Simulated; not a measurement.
# F6KRb2Tl2Sb, r2SCAN: a self-consistent calculation at fixed positions

Program: an electronic-structure code (development build), plane waves with its own PAW datasets. The cell is a stack of two films. It was generated, and needn't be a real material.

## Input

Lengths are in Å, energies in eV and positions fractional. Keys for the starting density, mixing and convergence are left out.

```yaml
crystal:
  lattice:
    - [6.066726, -0.120804, 0.040792]
    - [3.137982, -5.296702, 0.076532]
    - [0.059715, -0.09489, 8.680447]
  atoms:
    - { symbol: F, position: [0.607718, 0.353247, 0.466309] }
    - { symbol: F, position: [0.962587, 0.115835, 0.102753] }
    - { symbol: F, position: [0.960004, 0.708629, 0.093552] }
    - { symbol: F, position: [0.659259, 0.811194, 0.445953] }
    - { symbol: F, position: [0.12414, 0.825216, 0.46573] }
    - { symbol: F, position: [0.557209, 0.169763, 0.102881] }
    - { symbol: K, position: [0.517961, 0.626779, 0.634239] }
    - { symbol: Rb, position: [0.158736, 0.338703, 0.448016] }
    - { symbol: Rb, position: [0.458474, 0.663972, 0.077619] }
    - { symbol: Tl, position: [0.788836, 0.0121, 0.275045] }
    - { symbol: Tl, position: [0.878257, 0.990442, 0.811267] }
    - { symbol: Sb, position: [0.119017, 0.339536, 0.904412] }
kpoints:
  mp_grid: { grid: [4, 4, 2], shift: [0.0, 0.0, 0.5] }
magnetization:
  spin_polarized: false
scf:
  occupations: { method: gaussian, width: 0.2955 }
  lower_state_search: "off"
hamiltonian:
  pseudopotentials: { kind: paw }
  xc: r2scan
basis:
  ecutwfc: 500
```

## Result

- Free energy: -42376.8661 eV per cell, -3531.4055 eV per atom (its zero depends on the PAW datasets)
- Energy extrapolated to zero smearing: -42376.8057 eV per cell
- Valence electrons: 110
- k-points at the start of the run: 16
- Spin: not polarised

Electrons near each atom are the smooth valence density's integral over a sphere (radii in Å: F 0.96, K 1.40, Rb 1.40, Tl 1.40, Sb 1.40). The spheres may overlap, only waves up to 11 Å⁻¹ are summed, and the values aren't ionic charges.

| Atom | Electrons |
|---|---|
| F 1 | 6.71 |
| F 2 | 6.72 |
| F 3 | 6.69 |
| F 4 | 6.69 |
| F 5 | 6.67 |
| F 6 | 6.77 |
| K 7 | 8.03 |
| Rb 8 | 7.45 |
| Rb 9 | 7.46 |
| Tl 10 | 11.39 |
| Tl 11 | 11.13 |
| Sb 12 | 12.86 |

Long-wave Fourier components of the smooth valence density, as its integral over the cell times exp(-iG·r), in electrons:

| h k l | d, Å | Re | Im |
|---|---|---|---|
| 0 0 1 | 8.678 | 4.75 | -10.2 |
| 1 1 0 | 5.338 | 8.68 | 15.3 |
| 0 1 0 | 5.232 | 9.72 | -2.31 |
| 1 0 0 | 5.158 | 11.4 | 12.6 |
| 1 1 1 | 4.593 | 6.06 | 1.55 |
| 0 1 1 | 4.524 | 5.16 | -19.6 |
| 1 1 -1 | 4.503 | -16.6 | 5.42 |
| 0 1 -1 | 4.439 | 2.79 | -1.06 |
| 1 0 1 | 4.435 | 23.3 | 0.50 |
| 1 0 -1 | 4.433 | 5.18 | -6.03 |
| 0 0 2 | 4.339 | 18.5 | 3.46 |
| 1 1 2 | 3.405 | -9.89 | -22.6 |
| 0 1 2 | 3.376 | -4.96 | 3.11 |
| 1 1 -2 | 3.331 | -1.81 | 5.56 |

This state isn't known to be the ground state.
